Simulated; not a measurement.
# Bi2NdIO3Br, PBE: a self-consistent calculation at fixed positions

Program: an electronic-structure code (development build), plane waves with its own PAW datasets. The cell is a crystal's, with a point defect. It was generated, and needn't be a real material.

## Input

Lengths are in Å, energies in eV and positions fractional. Keys for the starting density, mixing and convergence are left out.

```yaml
crystal:
  lattice:
    - [4.048773, 0.134924, 0.012841]
    - [0.134924, 3.962036, -0.050257]
    - [0.031169, -0.121987, 9.662389]
  atoms:
    - { symbol: Bi, position: [0.512213, 0.514032, 0.733493] }
    - { symbol: Bi, position: [0.500431, 0.503387, 0.265151] }
    - { symbol: Nd, position: [0.981546, 0.015235, 0.005229] }
    - { symbol: I, position: [0.999603, 0.988352, 0.495897] }
    - { symbol: O, position: [0.492376, 0.013215, 0.844614] }
    - { symbol: Br, position: [0.993237, 0.490279, 0.851559] }
    - { symbol: O, position: [0.517762, 0.992176, 0.142433] }
    - { symbol: O, position: [0.001874, 0.511236, 0.150536] }
kpoints:
  mp_grid: { grid: [5, 5, 2], shift: [0.5, 0.5, 0.5] }
magnetization:
  spin_polarized: true
scf:
  occupations: { method: fermi_dirac }
hamiltonian:
  pseudopotentials: { kind: paw }
  xc: pbe
total_charge: -1
basis:
  ecutwfc: 420
```

## Result

- Free energy: -44107.5746 eV per cell, -5513.4468 eV per atom (its zero depends on the PAW datasets)
- Energy extrapolated to zero smearing: -44107.4761 eV per cell
- Valence electrons: 87
- k-points at the start of the run: 25
- Spin: collinear
- Total spin moment of the cell: about 3.6 μB

Electrons near each atom are the smooth valence density's integral over a sphere (radii in Å: Bi 1.40, Nd 1.40, I 1.40, O 0.95, Br 1.40). The spheres may overlap, only waves up to 11 Å⁻¹ are summed, and the values aren't ionic charges. The spin moments are the program's own, from other spheres that don't overlap.

| Atom | Electrons | Spin moment, μB |
|---|---|---|
| Bi 1 | 13.30 | 0.02 |
| Bi 2 | 12.77 | 0.00 |
| Nd 3 | 12.00 | 3.08 |
| I 4 | 15.19 | 0.01 |
| O 5 | 5.69 | -0.01 |
| Br 6 | 7.08 | 0.01 |
| O 7 | 5.67 | -0.01 |
| O 8 | 5.67 | -0.01 |

Long-wave Fourier components of the smooth valence density, as its integral over the cell times exp(-iG·r), in electrons:

| h k l | d, Å | Re | Im |
|---|---|---|---|
| 0 0 1 | 9.660 | 8.22 | -0.18 |
| 0 0 2 | 4.830 | -4.60 | -0.86 |
| 1 0 0 | 4.042 | 0.27 | 2.33 |
| 0 1 0 | 3.954 | 2.15 | 1.09 |
| 1 0 1 | 3.739 | -2.50 | -0.65 |
| 1 0 -1 | 3.718 | -2.08 | 2.95 |
| 0 1 -1 | 3.693 | -1.24 | -2.41 |
| 0 1 1 | 3.627 | -0.47 | -1.09 |
| 0 0 3 | 3.220 | -14.9 | -2.81 |
| 1 0 2 | 3.111 | 34.4 | -0.84 |
| 0 1 -2 | 3.099 | 31.7 | -2.22 |
| 1 0 -2 | 3.088 | 32.8 | 1.16 |
| 0 1 2 | 3.022 | 33.0 | 0.84 |
| 1 1 0 | 2.927 | 15.6 | -0.06 |

This state isn't known to be the ground state. An open f shell has many self-consistent states, and a run often ends in a higher one.
